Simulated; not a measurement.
# B2Ru3Er, PBE: a self-consistent calculation at fixed positions

Program: an electronic-structure code (development build), plane waves with its own PAW datasets. The cell is a known structure type with other elements put in, at an estimated volume. It was generated, and needn't be a real material.

## Input

Lengths are in Å, energies in eV and positions fractional. Keys for the starting density, mixing and convergence are left out.

```yaml
crystal:
  lattice:
    - [5.451344, 0.0, 0.0]
    - [2.725672, -4.726212, 0.0]
    - [0.065448, 0.0, -3.124591]
  atoms:
    - { symbol: B, position: [0.333, 0.334, 0.0] }
    - { symbol: B, position: [0.667, 0.666, 0.0] }
    - { symbol: Ru, position: [0.5, 0.5, 0.5] }
    - { symbol: Ru, position: [0.0, 0.5, 0.5] }
    - { symbol: Ru, position: [0.5, 0.0, 0.5] }
    - { symbol: Er, position: [0.0, 0.0, 0.0] }
kpoints:
  mp_grid: { grid: [4, 4, 6], shift: [0.0, 0.0, 0.0] }
magnetization:
  spin_polarized: false
scf:
  occupations: { method: fermi_dirac }
  lower_state_search: "off"
hamiltonian:
  pseudopotentials: { kind: paw }
  xc: pbe
basis:
  ecutwfc: 420
```

## Result

- Free energy: -30036.2529 eV per cell, -5006.0422 eV per atom (its zero depends on the PAW datasets)
- Energy extrapolated to zero smearing: -30035.9415 eV per cell
- Valence electrons: 76
- k-points at the start of the run: 34
- Spin: not polarised

Electrons near each atom are the smooth valence density's integral over a sphere (radii in Å: B 1.15, Ru 1.40, Er 1.40). The spheres may overlap, only waves up to 11 Å⁻¹ are summed, and the values aren't ionic charges.

| Atom | Electrons |
|---|---|
| B 1 | 3.07 |
| B 2 | 3.07 |
| Ru 3 | 15.45 |
| Ru 4 | 15.45 |
| Ru 5 | 15.44 |
| Er 6 | 20.05 |

Long-wave Fourier components of the smooth valence density, as its integral over the cell times exp(-iG·r), in electrons:

| h k l | d, Å | Re | Im |
|---|---|---|---|
| 0 1 0 | 4.726 | 3.06 | 0.00 |
| 1 0 0 | 4.721 | 3.08 | 0.00 |
| 1 1 0 | 4.721 | 3.08 | 0.00 |
| 0 0 1 | 3.125 | -12.2 | 0.00 |
| 1 2 0 | 2.728 | 6.96 | 0.00 |
| 1 -1 0 | 2.728 | 6.96 | 0.00 |
| 2 1 0 | 2.725 | 6.96 | 0.00 |
| 1 0 1 | 2.628 | 20.6 | 0.00 |
| 1 1 1 | 2.628 | 20.6 | 0.00 |
| 0 1 1 | 2.607 | 20.4 | 0.00 |
| 0 1 -1 | 2.607 | 20.4 | 0.00 |
| 1 0 -1 | 2.584 | 20.3 | 0.00 |
| 1 1 -1 | 2.584 | 20.3 | 0.00 |
| 0 2 0 | 2.363 | 33.3 | 0.00 |

This state isn't known to be the ground state.
